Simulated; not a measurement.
# Ru2F6, PBE +U: a self-consistent calculation at fixed positions

Program: an electronic-structure code (development build), plane waves with its own PAW datasets. The cell is a known structure type with other elements put in, at an estimated volume. It was generated, and needn't be a real material.

## Input

Lengths are in Å, energies in eV and positions fractional. Keys for the starting density, mixing and convergence are left out.

```yaml
crystal:
  lattice:
    - [0.0, 4.03828945, 4.03828945]
    - [4.03828945, 0.0, 4.03828945]
    - [4.03828945, 4.03828945, 0.0]
  atoms:
    - { symbol: Ru, position: [0.0, 0.0, 0.0], spin: 2.0 }
    - { symbol: Ru, position: [0.5, 0.5, 0.5], spin: -2.0 }
    - { symbol: F, position: [0.75, 0.25, 0.25] }
    - { symbol: F, position: [0.25, 0.75, 0.75] }
    - { symbol: F, position: [0.25, 0.75, 0.25] }
    - { symbol: F, position: [0.75, 0.25, 0.75] }
    - { symbol: F, position: [0.25, 0.25, 0.75] }
    - { symbol: F, position: [0.75, 0.75, 0.25] }
kpoints:
  mp_grid: { grid: [4, 4, 4], shift: [0.0, 0.0, 0.0] }
magnetization:
  spin_polarized: true
scf:
  occupations: { method: fermi_dirac, width: 0.093 }
hamiltonian:
  pseudopotentials: { kind: paw }
  xc: pbe
  hubbard:
    sites: [{ species: Ru, l: d, u_eff: 3.37 }]
    projectors: all-electron-ortho-atomic
basis:
  ecutwfc: 420
```

## Result

- Free energy: -16598.6718 eV per cell, -2074.8340 eV per atom (its zero depends on the PAW datasets)
- Energy extrapolated to zero smearing: -16598.6713 eV per cell
- Valence electrons: 74
- k-points at the start of the run: 36 (the crystal's symmetry wasn't imposed)
- Spin: collinear
- Total spin moment of the cell: about 0.0 μB

Electrons near each atom are the smooth valence density's integral over a sphere (radii in Å: Ru 1.40, F 0.96). The spheres may overlap, only waves up to 11 Å⁻¹ are summed, and the values aren't ionic charges. The spin moments are the program's own, from other spheres that don't overlap.

| Atom | Electrons | Spin moment, μB |
|---|---|---|
| Ru 1 | 15.07 | 0.64 |
| Ru 2 | 15.07 | -0.64 |
| F 3 | 6.73 | 0.00 |
| F 4 | 6.73 | 0.00 |
| F 5 | 6.73 | 0.00 |
| F 6 | 6.73 | 0.00 |
| F 7 | 6.73 | 0.00 |
| F 8 | 6.73 | 0.00 |

Long-wave Fourier components of the smooth valence density, as its integral over the cell times exp(-iG·r), in electrons:

| h k l | d, Å | Re | Im |
|---|---|---|---|
| 0 0 1 | 4.663 | 0.04 | 0.00 |
| 0 1 0 | 4.663 | -0.04 | 0.00 |
| 0 1 1 | 4.038 | 35.2 | 0.00 |
| 1 0 1 | 4.038 | 35.3 | 0.00 |
| 1 1 0 | 4.038 | 35.3 | 0.00 |
| 0 1 -1 | 2.856 | 7.51 | 0.00 |
| 1 0 -1 | 2.856 | 7.38 | 0.00 |
| 1 1 2 | 2.856 | 7.38 | 0.00 |
| 1 2 1 | 2.856 | 7.38 | 0.00 |
| 1 -1 0 | 2.856 | 7.38 | 0.00 |
| 2 1 1 | 2.856 | 7.27 | 0.00 |
| 0 1 2 | 2.435 | 0.13 | 0.00 |
| 0 2 1 | 2.435 | -0.13 | 0.00 |
| 1 0 2 | 2.435 | 0.05 | 0.00 |

This state isn't known to be the ground state.
